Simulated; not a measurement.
# Te4Cd2Sn2, r2SCAN: a self-consistent calculation at fixed positions

Program: an electronic-structure code (development build), plane waves with its own PAW datasets. The cell is a known structure type with other elements put in, at an estimated volume. It was generated, and needn't be a real material.

## Input

Lengths are in Å, energies in eV and positions fractional. Keys for the starting density, mixing and convergence are left out.

```yaml
crystal:
  lattice:
    - [5.372045, 0.0, 0.0]
    - [-2.686022, 4.652331, 0.0]
    - [0.0, 0.0, 10.885119]
  atoms:
    - { symbol: Te, position: [0.3333, 0.6667, 0.4184] }
    - { symbol: Te, position: [0.6666, 0.3333, 0.9184] }
    - { symbol: Te, position: [0.3333, 0.6667, 0.0816] }
    - { symbol: Te, position: [0.6667, 0.3334, 0.5816] }
    - { symbol: Cd, position: [0.0, 0.0, 0.25] }
    - { symbol: Cd, position: [0.0, 0.0, 0.75] }
    - { symbol: Sn, position: [0.3333, 0.6667, 0.75] }
    - { symbol: Sn, position: [0.6666, 0.3333, 0.25] }
kpoints:
  mp_grid: { grid: [4, 4, 2], shift: [0.0, 0.0, 0.0] }
magnetization:
  spin_polarized: false
scf:
  occupations: { method: fermi_dirac }
  lower_state_search: "off"
hamiltonian:
  pseudopotentials: { kind: paw }
  xc: r2scan
basis:
  ecutwfc: 500
```

## Result

- Free energy: -56590.3736 eV per cell, -7073.7967 eV per atom (its zero depends on the PAW datasets)
- Energy extrapolated to zero smearing: -56590.2540 eV per cell
- Valence electrons: 132
- k-points at the start of the run: 20
- Spin: not polarised

Electrons near each atom are the smooth valence density's integral over a sphere (radii in Å: Te 1.40, Cd 1.40, Sn 1.40). The spheres may overlap, only waves up to 11 Å⁻¹ are summed, and the values aren't ionic charges.

| Atom | Electrons |
|---|---|
| Te 1 | 13.91 |
| Te 2 | 13.91 |
| Te 3 | 13.91 |
| Te 4 | 13.91 |
| Cd 5 | 18.56 |
| Cd 6 | 18.56 |
| Sn 7 | 11.97 |
| Sn 8 | 11.97 |

Long-wave Fourier components of the smooth valence density, as its integral over the cell times exp(-iG·r), in electrons:

| h k l | d, Å | Re | Im |
|---|---|---|---|
| 0 0 2 | 5.443 | -30.0 | 0.00 |
| 0 1 0 | 4.652 | -2.47 | 0.00 |
| 1 0 0 | 4.652 | -2.48 | -0.01 |
| 1 -1 0 | 4.652 | -2.48 | -0.01 |
| 0 1 1 | 4.278 | 2.58 | -0.01 |
| 0 1 -1 | 4.278 | -2.57 | 0.00 |
| 1 0 1 | 4.278 | -2.59 | 0.00 |
| 1 0 -1 | 4.278 | 2.57 | -0.01 |
| 1 -1 1 | 4.278 | 2.58 | 0.00 |
| 1 -1 -1 | 4.278 | -2.58 | 0.00 |
| 0 1 2 | 3.536 | -31.5 | 0.01 |
| 0 1 -2 | 3.536 | -31.5 | 0.00 |
| 1 0 2 | 3.536 | -31.5 | 0.00 |
| 1 0 -2 | 3.536 | -31.5 | 0.01 |

This state isn't known to be the ground state.
